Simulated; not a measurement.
# Cu4Nd2, a composed functional: a self-consistent calculation at fixed positions

Program: an electronic-structure code (development build), plane waves with its own PAW datasets. The cell matches entry 1527433 of the Crystallography Open Database, at 1.034 times its volume per atom.

## Input

Lengths are in Å, energies in eV and positions fractional. Keys for the starting density, mixing and convergence are left out.

```yaml
crystal:
  lattice:
    - [-2.216783, 3.555812, 3.751386]
    - [4.433566, 0.0, 0.0]
    - [2.216783, 3.555812, -3.751386]
  atoms:
    - { symbol: Cu, position: [0.2165, 0.1659, 0.8847] }
    - { symbol: Cu, position: [0.6153, 0.1659, 0.2835] }
    - { symbol: Cu, position: [0.7835, 0.8341, 0.1153] }
    - { symbol: Cu, position: [0.3847, 0.8341, 0.7165] }
    - { symbol: Nd, position: [0.7883, 0.5383, 0.7117] }
    - { symbol: Nd, position: [0.2117, 0.4617, 0.2883] }
kpoints:
  mp_grid: { grid: [4, 5, 4], shift: [0.0, 0.5, 0.0] }
magnetization:
  spin_polarized: false
scf:
  occupations: { method: gaussian, width: 0.2003 }
  lower_state_search: standard
hamiltonian:
  pseudopotentials: { kind: paw }
  xc: { exchange: r2scan, correlation: pbe }
basis:
  ecutwfc: 500
```

## Result

- Free energy: -41205.6165 eV per cell, -6867.6027 eV per atom (its zero depends on the PAW datasets)
- Energy extrapolated to zero smearing: -41205.3486 eV per cell
- Valence electrons: 104
- k-points at the start of the run: 27
- Spin: not polarised

Electrons near each atom are the smooth valence density's integral over a sphere (radii in Å: Cu 1.40, Nd 1.40). The spheres may overlap, only waves up to 11 Å⁻¹ are summed, and the values aren't ionic charges.

| Atom | Electrons |
|---|---|
| Cu 1 | 18.55 |
| Cu 2 | 18.55 |
| Cu 3 | 18.55 |
| Cu 4 | 18.55 |
| Nd 5 | 11.58 |
| Nd 6 | 11.58 |

Long-wave Fourier components of the smooth valence density, as its integral over the cell times exp(-iG·r), in electrons:

| h k l | d, Å | Re | Im |
|---|---|---|---|
| 0 0 1 | 5.161 | 13.7 | 0.00 |
| 1 0 0 | 5.161 | -13.7 | 0.00 |
| 0 1 0 | 3.817 | 16.0 | 0.00 |
| 1 -1 -1 | 3.817 | 16.0 | 0.00 |
| 1 0 -1 | 3.751 | -16.6 | 0.00 |
| 1 0 1 | 3.556 | 34.7 | 0.00 |
| 0 1 -1 | 2.656 | 20.0 | 0.00 |
| 1 1 0 | 2.656 | -20.0 | 0.00 |
| 1 -1 -2 | 2.656 | 20.0 | 0.00 |
| 2 -1 -1 | 2.656 | -20.0 | 0.00 |
| 0 1 2 | 2.602 | 32.4 | 0.00 |
| 1 1 1 | 2.602 | 32.4 | 0.00 |
| 1 -1 1 | 2.602 | 32.4 | 0.00 |
| 2 -1 0 | 2.602 | 32.4 | 0.00 |

This state isn't known to be the ground state.
